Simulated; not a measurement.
# Os2Ge4, r2SCAN: a self-consistent calculation at fixed positions

Program: an electronic-structure code (development build), plane waves with its own PAW datasets. The cell is a known structure type with other elements put in, then strained and with its atoms displaced. It was generated, and needn't be a real material.

## Input

Lengths are in Å, energies in eV and positions fractional. Keys for the starting density, mixing and convergence are left out.

```yaml
crystal:
  lattice:
    - [5.37099, 0.120647, 0.130935]
    - [0.137803, 5.835398, -0.110597]
    - [0.07252, -0.053629, 2.80515]
  atoms:
    - { symbol: Os, position: [0.018634, 0.980239, 0.022629] }
    - { symbol: Os, position: [0.510062, 0.502641, 0.499772] }
    - { symbol: Ge, position: [0.132288, 0.368252, 0.071804] }
    - { symbol: Ge, position: [0.864098, 0.618071, 0.038556] }
    - { symbol: Ge, position: [0.648677, 0.110179, 0.502289] }
    - { symbol: Ge, position: [0.304413, 0.854436, 0.515167] }
kpoints:
  mp_grid: { grid: [4, 3, 6], shift: [0.0, 0.0, 0.0] }
magnetization:
  spin_polarized: false
scf:
  occupations: { method: fermi_dirac }
  lower_state_search: "off"
hamiltonian:
  pseudopotentials: { kind: paw }
  xc: r2scan
basis:
  ecutwfc: 500
```

## Result

- Free energy: -40001.1699 eV per cell, -6666.8617 eV per atom (its zero depends on the PAW datasets)
- Energy extrapolated to zero smearing: -40001.1084 eV per cell
- Valence electrons: 88
- k-points at the start of the run: 38
- Spin: not polarised

Electrons near each atom are the smooth valence density's integral over a sphere (radii in Å: Os 1.40, Ge 1.40). The spheres may overlap, only waves up to 11 Å⁻¹ are summed, and the values aren't ionic charges.

| Atom | Electrons |
|---|---|
| Os 1 | 15.82 |
| Os 2 | 15.32 |
| Ge 3 | 13.71 |
| Ge 4 | 13.97 |
| Ge 5 | 13.36 |
| Ge 6 | 14.25 |

Long-wave Fourier components of the smooth valence density, as its integral over the cell times exp(-iG·r), in electrons:

| h k l | d, Å | Re | Im |
|---|---|---|---|
| 0 1 0 | 5.827 | -0.51 | 3.11 |
| 1 0 0 | 5.361 | 4.85 | -2.24 |
| 1 1 0 | 4.042 | 7.67 | -0.33 |
| 1 -1 0 | 3.855 | 2.47 | -4.08 |
| 0 2 0 | 2.914 | 16.9 | 1.81 |
| 0 0 1 | 2.801 | -1.12 | -6.55 |
| 2 0 0 | 2.681 | 4.10 | -5.88 |
| 1 2 0 | 2.613 | 28.2 | 8.84 |
| 0 1 -1 | 2.565 | -6.76 | -4.29 |
| 1 0 1 | 2.537 | 33.3 | -4.93 |
| 1 -2 0 | 2.510 | -28.2 | -0.39 |
| 0 1 1 | 2.486 | -10.6 | 3.11 |
| 2 1 0 | 2.481 | -26.1 | -7.20 |
| 1 0 -1 | 2.432 | 33.2 | 5.63 |

This state isn't known to be the ground state.
